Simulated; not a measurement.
# NiTa, a composed functional: a self-consistent calculation at fixed positions

Program: an electronic-structure code (development build), plane waves with its own PAW datasets. The cell is a known structure type with other elements put in, at an estimated volume. It was generated, and needn't be a real material.

## Input

Lengths are in Å, energies in eV and positions fractional. Keys for the starting density, mixing and convergence are left out.

```yaml
crystal:
  lattice:
    - [3.089875, 0.0, 0.0]
    - [0.0, 3.089875, 0.0]
    - [0.0, 0.0, 3.089875]
  atoms:
    - { symbol: Ni, position: [0.0, 0.0, 0.0] }
    - { symbol: Ta, position: [0.5, 0.5, 0.5] }
kpoints:
  mp_grid: { grid: [6, 6, 6], shift: [0.5, 0.5, 0.5] }
magnetization:
  spin_polarized: false
scf:
  occupations: { method: fermi_dirac, width: 0.0259 }
  lower_state_search: "off"
hamiltonian:
  pseudopotentials: { kind: paw }
  xc: { exchange: { rpw86: 0.15, rpbe: 0.85 }, correlation: pbe }
basis:
  ecutwfc: 420
```

## Result

- Free energy: -15801.9834 eV per cell, -7900.9917 eV per atom (its zero depends on the PAW datasets)
- Energy extrapolated to zero smearing: -15801.9761 eV per cell
- Valence electrons: 31
- k-points at the start of the run: 10
- Spin: not polarised

Electrons near each atom are the smooth valence density's integral over a sphere (radii in Å: Ni 1.38, Ta 1.40). The spheres may overlap, only waves up to 11 Å⁻¹ are summed, and the values aren't ionic charges.

| Atom | Electrons |
|---|---|
| Ni 1 | 18.02 |
| Ta 2 | 11.11 |

Long-wave Fourier components of the smooth valence density, as the integral over the cell of the density times exp(-iG·r), in electrons:

| h k l | d, Å | Re | Im |
|---|---|---|---|
| 0 0 1 | 3.090 | 7.07 | 0.00 |
| 0 1 0 | 3.090 | 7.07 | 0.00 |
| 1 0 0 | 3.090 | 7.07 | 0.00 |
| 0 1 1 | 2.185 | 15.2 | 0.00 |
| 0 1 -1 | 2.185 | 15.2 | 0.00 |
| 1 0 1 | 2.185 | 15.2 | 0.00 |
| 1 0 -1 | 2.185 | 15.2 | 0.00 |
| 1 1 0 | 2.185 | 15.2 | 0.00 |
| 1 -1 0 | 2.185 | 15.2 | 0.00 |
| 1 1 1 | 1.784 | 6.71 | 0.00 |
| 1 1 -1 | 1.784 | 6.71 | 0.00 |
| 1 -1 1 | 1.784 | 6.71 | 0.00 |
| 1 -1 -1 | 1.784 | 6.71 | 0.00 |
| 0 0 2 | 1.545 | 9.89 | 0.00 |

This state isn't known to be the ground state. Spin polarisation was switched off, and a magnetic state may lie much lower.
